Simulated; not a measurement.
# WB, a composed functional: a self-consistent calculation at fixed positions

Program: an electronic-structure code (development build), plane waves with its own PAW datasets. The cell is a known structure type with other elements put in, at an estimated volume. It was generated, and needn't be a real material.

## Input

Lengths are in Å, energies in eV and positions fractional. Keys for the starting density, mixing and convergence are left out.

```yaml
crystal:
  lattice:
    - [2.893664, 0.0, 0.0]
    - [-1.446832, 2.505989, 0.0]
    - [0.0, 0.0, 2.831759]
  atoms:
    - { symbol: W, position: [0.0, 0.0, 0.0] }
    - { symbol: B, position: [0.6667, 0.3333, 0.5] }
kpoints:
  mp_grid: { grid: [5, 5, 4], shift: [0, 0, 0] }
magnetization:
  spin_polarized: false
scf:
  occupations: { method: fermi_dirac }
hamiltonian:
  pseudopotentials: { kind: paw }
  xc: { exchange: pbe, correlation: pbe, exx: { coeff: 0.213 } }
basis:
  ecutwfc: 420
```

## Result

The hybrid ran on the mesh above. Its free energy and density were then corrected to a 7×7×6 mesh, by adding the change that a PBE run showed between the two meshes.

- Free energy: -10538.9525 eV per cell, -5269.4763 eV per atom (its zero depends on the PAW datasets)
- Valence electrons: 17
- k-points at the start of the run: 27
- Spin: not polarised

Electrons near each atom are the smooth valence density's integral over a sphere (radii in Å: W 1.40, B 1.15). The spheres may overlap, only waves up to 11 Å⁻¹ are summed, and the values aren't ionic charges.

| Atom | Electrons |
|---|---|
| W 1 | 13.16 |
| B 2 | 3.51 |

Long-wave Fourier components of the smooth valence density, as its integral over the cell times exp(-iG·r), in electrons:

| h k l | d, Å | Re | Im |
|---|---|---|---|
| 0 0 1 | 2.832 | 5.45 | 0.00 |
| 0 1 0 | 2.506 | 5.29 | -0.90 |
| 1 0 0 | 2.506 | 5.29 | 0.90 |
| 1 -1 0 | 2.506 | 5.29 | -0.90 |
| 0 1 1 | 1.877 | 3.54 | 0.33 |
| 0 1 -1 | 1.877 | 3.54 | 0.33 |
| 1 0 1 | 1.877 | 3.54 | -0.33 |
| 1 0 -1 | 1.877 | 3.54 | -0.33 |
| 1 -1 1 | 1.877 | 3.54 | 0.33 |
| 1 -1 -1 | 1.877 | 3.54 | 0.33 |
| 1 1 0 | 1.447 | 1.68 | 0.00 |
| 1 -2 0 | 1.447 | 1.68 | 0.00 |
| 2 -1 0 | 1.447 | 1.68 | 0.00 |
| 0 0 2 | 1.416 | 1.44 | 0.00 |

This state isn't known to be the ground state.
